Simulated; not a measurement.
# F4Cs2Ag, a composed functional: a self-consistent calculation at fixed positions

Program: an electronic-structure code (development build), plane waves with its own PAW datasets. The cell is strained, with displaced atoms. It was generated, and needn't be a real material.

## Input

Lengths are in Å, energies in eV and positions fractional. Keys for the starting density, mixing and convergence are left out.

```yaml
crystal:
  lattice:
    - [-0.032207, 4.716521, 0.008003]
    - [4.757151, -0.032207, -0.021682]
    - [2.396058, 2.329761, -7.329938]
  atoms:
    - { symbol: F, position: [0.140899, 0.146602, 0.697441] }
    - { symbol: F, position: [0.832435, 0.855193, 0.302354] }
    - { symbol: Cs, position: [0.349576, 0.369392, 0.264495] }
    - { symbol: Cs, position: [0.626443, 0.65775, 0.725973] }
    - { symbol: F, position: [0.489889, 0.999892, 0.007796] }
    - { symbol: F, position: [0.986383, 0.50891, 0.998044] }
    - { symbol: Ag, position: [0.970089, 0.001468, 0.004049] }
kpoints:
  mp_grid: { grid: [4, 4, 3], shift: [0.5, 0.0, 0.5] }
magnetization:
  spin_polarized: false
scf:
  occupations: { method: fermi_dirac, width: 0.0892 }
  lower_state_search: "off"
hamiltonian:
  pseudopotentials: { kind: paw }
  xc:
    exchange: { pbe: { weight: 1.0, kappa: 0.937, mu: 0.1429 } }
    correlation: lda
basis:
  ecutwfc: 420
```

## Result

- Free energy: -22149.1060 eV per cell, -3164.1580 eV per atom (its zero depends on the PAW datasets)
- Energy extrapolated to zero smearing: -22149.0606 eV per cell
- Valence electrons: 65
- k-points at the start of the run: 24
- Spin: not polarised

Electrons near each atom are the smooth valence density's integral over a sphere (radii in Å: F 0.96, Cs 1.40, Ag 1.40). The spheres may overlap, only waves up to 11 Å⁻¹ are summed, and the values aren't ionic charges.

| Atom | Electrons |
|---|---|
| F 1 | 6.63 |
| F 2 | 6.64 |
| Cs 3 | 6.71 |
| Cs 4 | 6.70 |
| F 5 | 6.65 |
| F 6 | 6.65 |
| Ag 7 | 17.76 |

Long-wave Fourier components of the smooth valence density, as its integral over the cell times exp(-iG·r), in electrons:

| h k l | d, Å | Re | Im |
|---|---|---|---|
| 0 0 1 | 7.323 | 24.9 | -0.74 |
| 0 1 1 | 4.536 | 15.0 | -0.18 |
| 0 1 0 | 4.512 | 16.7 | 0.73 |
| 1 0 0 | 4.494 | 15.6 | 3.10 |
| 1 0 1 | 4.485 | 15.7 | 2.92 |
| 0 0 2 | 3.661 | 8.35 | -1.66 |
| 0 1 2 | 3.422 | 8.14 | -1.31 |
| 1 0 -1 | 3.397 | 8.29 | 1.99 |
| 0 1 -1 | 3.392 | 8.79 | 0.24 |
| 1 0 2 | 3.386 | 8.25 | 2.57 |
| 1 -1 0 | 3.372 | 20.7 | 3.69 |
| 1 1 1 | 3.327 | 20.5 | 2.78 |
| 1 -1 -1 | 3.073 | -3.44 | 1.02 |
| 1 -1 1 | 3.053 | -2.63 | 0.77 |

This state isn't known to be the ground state.
